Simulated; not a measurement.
# Au4Yb4Al4, r2SCAN: a self-consistent calculation at fixed positions

Program: an electronic-structure code (development build), plane waves with its own PAW datasets. The cell is a known structure type with other elements put in, at an estimated volume. It was generated, and needn't be a real material.

## Input

Lengths are in Å, energies in eV and positions fractional. Keys for the starting density, mixing and convergence are left out.

```yaml
crystal:
  lattice:
    - [7.240094, 0.0, 0.0]
    - [0.0, 4.276989, 0.0]
    - [0.0, 0.0, 8.477499]
  atoms:
    - { symbol: Au, position: [0.2653, 0.25, 0.37258] }
    - { symbol: Au, position: [0.2347, 0.75, 0.87258] }
    - { symbol: Au, position: [0.7653, 0.25, 0.12742] }
    - { symbol: Au, position: [0.7347, 0.75, 0.62742] }
    - { symbol: Yb, position: [0.03405, 0.25, 0.67447] }
    - { symbol: Yb, position: [0.46595, 0.75, 0.17447] }
    - { symbol: Yb, position: [0.53405, 0.25, 0.82553] }
    - { symbol: Yb, position: [0.96595, 0.75, 0.32553] }
    - { symbol: Al, position: [0.1391, 0.25, 0.0618] }
    - { symbol: Al, position: [0.3609, 0.75, 0.5618] }
    - { symbol: Al, position: [0.6391, 0.25, 0.4382] }
    - { symbol: Al, position: [0.8609, 0.75, 0.9382] }
kpoints:
  mp_grid: { grid: [3, 4, 2], shift: [0.5, 0.5, 0.0] }
magnetization:
  spin_polarized: false
scf:
  occupations: { method: fermi_dirac }
  lower_state_search: standard
hamiltonian:
  pseudopotentials: { kind: paw }
  xc: r2scan
basis:
  ecutwfc: 500
```

## Result

- Free energy: -110048.4682 eV per cell, -9170.7057 eV per atom (its zero depends on the PAW datasets)
- Energy extrapolated to zero smearing: -110048.2332 eV per cell
- Valence electrons: 184
- k-points at the start of the run: 8
- Spin: not polarised

Electrons near each atom are the smooth valence density's integral over a sphere (radii in Å: Au 1.40, Yb 1.40, Al 1.40). The spheres may overlap, only waves up to 11 Å⁻¹ are summed, and the values aren't ionic charges.

| Atom | Electrons |
|---|---|
| Au 1 | 17.98 |
| Au 2 | 17.98 |
| Au 3 | 17.98 |
| Au 4 | 17.98 |
| Yb 5 | 22.01 |
| Yb 6 | 22.01 |
| Yb 7 | 22.01 |
| Yb 8 | 22.01 |
| Al 9 | 1.97 |
| Al 10 | 1.97 |
| Al 11 | 1.97 |
| Al 12 | 1.97 |

Long-wave Fourier components of the smooth valence density, as its integral over the cell times exp(-iG·r), in electrons:

| h k l | d, Å | Re | Im |
|---|---|---|---|
| 1 0 1 | 5.505 | -28.6 | 0.00 |
| 1 0 -1 | 5.505 | -28.6 | 0.00 |
| 0 0 2 | 4.239 | -43.2 | 0.00 |
| 0 1 1 | 3.818 | 24.2 | 0.00 |
| 0 1 -1 | 3.818 | -24.2 | 0.00 |
| 1 0 2 | 3.658 | 39.7 | 0.00 |
| 1 0 -2 | 3.658 | -39.7 | 0.00 |
| 2 0 0 | 3.620 | 12.0 | 0.00 |
| 1 1 1 | 3.378 | 40.4 | 0.00 |
| 1 1 -1 | 3.378 | 40.4 | 0.00 |
| 1 -1 1 | 3.378 | -40.4 | 0.00 |
| 1 -1 -1 | 3.378 | -40.4 | 0.00 |
| 2 0 1 | 3.329 | 31.6 | 0.00 |
| 2 0 -1 | 3.329 | -31.6 | 0.00 |

This state isn't known to be the ground state.
